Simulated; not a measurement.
# Se4GaP, r2SCAN: a self-consistent calculation at fixed positions

Program: an electronic-structure code (development build), plane waves with its own PAW datasets. The cell is a known structure type with other elements put in, at an estimated volume. It was generated, and needn't be a real material.

## Input

Lengths are in Å, energies in eV and positions fractional. Keys for the starting density, mixing and convergence are left out.

```yaml
crystal:
  lattice:
    - [0.0, 5.745901, 0.0]
    - [6.128962, 0.0, 0.0]
    - [3.064481, 2.872951, -4.946948]
  atoms:
    - { symbol: Se, position: [0.405, 0.315, 0.77] }
    - { symbol: Se, position: [0.825, 0.915, 0.77] }
    - { symbol: Se, position: [0.595, 0.085, 0.23] }
    - { symbol: Se, position: [0.175, 0.685, 0.23] }
    - { symbol: Ga, position: [0.5, 0.0, 0.0] }
    - { symbol: P, position: [0.0, 0.0, 0.0] }
kpoints:
  mp_grid: { grid: [4, 4, 4], shift: [0.0, 0.0, 0.0] }
magnetization:
  spin_polarized: false
scf:
  occupations: { method: cold, width: 0.1335 }
  lower_state_search: "off"
hamiltonian:
  pseudopotentials: { kind: paw }
  xc: r2scan
basis:
  ecutwfc: 500
```

## Result

- Free energy: -26459.3390 eV per cell, -4409.8898 eV per atom (its zero depends on the PAW datasets)
- Energy extrapolated to zero smearing: -26459.3390 eV per cell
- Valence electrons: 82
- k-points at the start of the run: 18
- Spin: not polarised

Electrons near each atom are the smooth valence density's integral over a sphere (radii in Å: Se 1.40, Ga 1.40, P 1.39). The spheres may overlap, only waves up to 11 Å⁻¹ are summed, and the values aren't ionic charges.

| Atom | Electrons |
|---|---|
| Se 1 | 15.27 |
| Se 2 | 15.27 |
| Se 3 | 15.27 |
| Se 4 | 15.27 |
| Ga 5 | 13.94 |
| P 6 | 4.51 |

Long-wave Fourier components of the smooth valence density, as its integral over the cell times exp(-iG·r), in electrons:

| h k l | d, Å | Re | Im |
|---|---|---|---|
| 0 1 0 | 5.210 | 27.4 | 0.00 |
| 0 1 1 | 5.210 | 27.4 | 0.00 |
| 1 0 1 | 4.969 | -18.0 | 0.00 |
| 1 0 0 | 4.969 | -18.0 | 0.00 |
| 0 0 1 | 4.947 | 21.2 | 0.00 |
| 1 1 1 | 4.192 | -11.8 | 0.00 |
| 1 -1 0 | 4.192 | -11.8 | 0.00 |
| 1 1 0 | 3.198 | -8.00 | 41.4 |
| 1 -1 -1 | 3.198 | -8.00 | -41.4 |
| 1 -1 1 | 3.198 | -8.00 | 41.4 |
| 1 1 2 | 3.198 | -8.00 | -41.4 |
| 0 2 1 | 3.064 | -24.4 | 0.00 |
| 0 1 2 | 2.904 | 2.91 | 0.00 |
| 0 1 -1 | 2.904 | 2.91 | 0.00 |

This state isn't known to be the ground state.
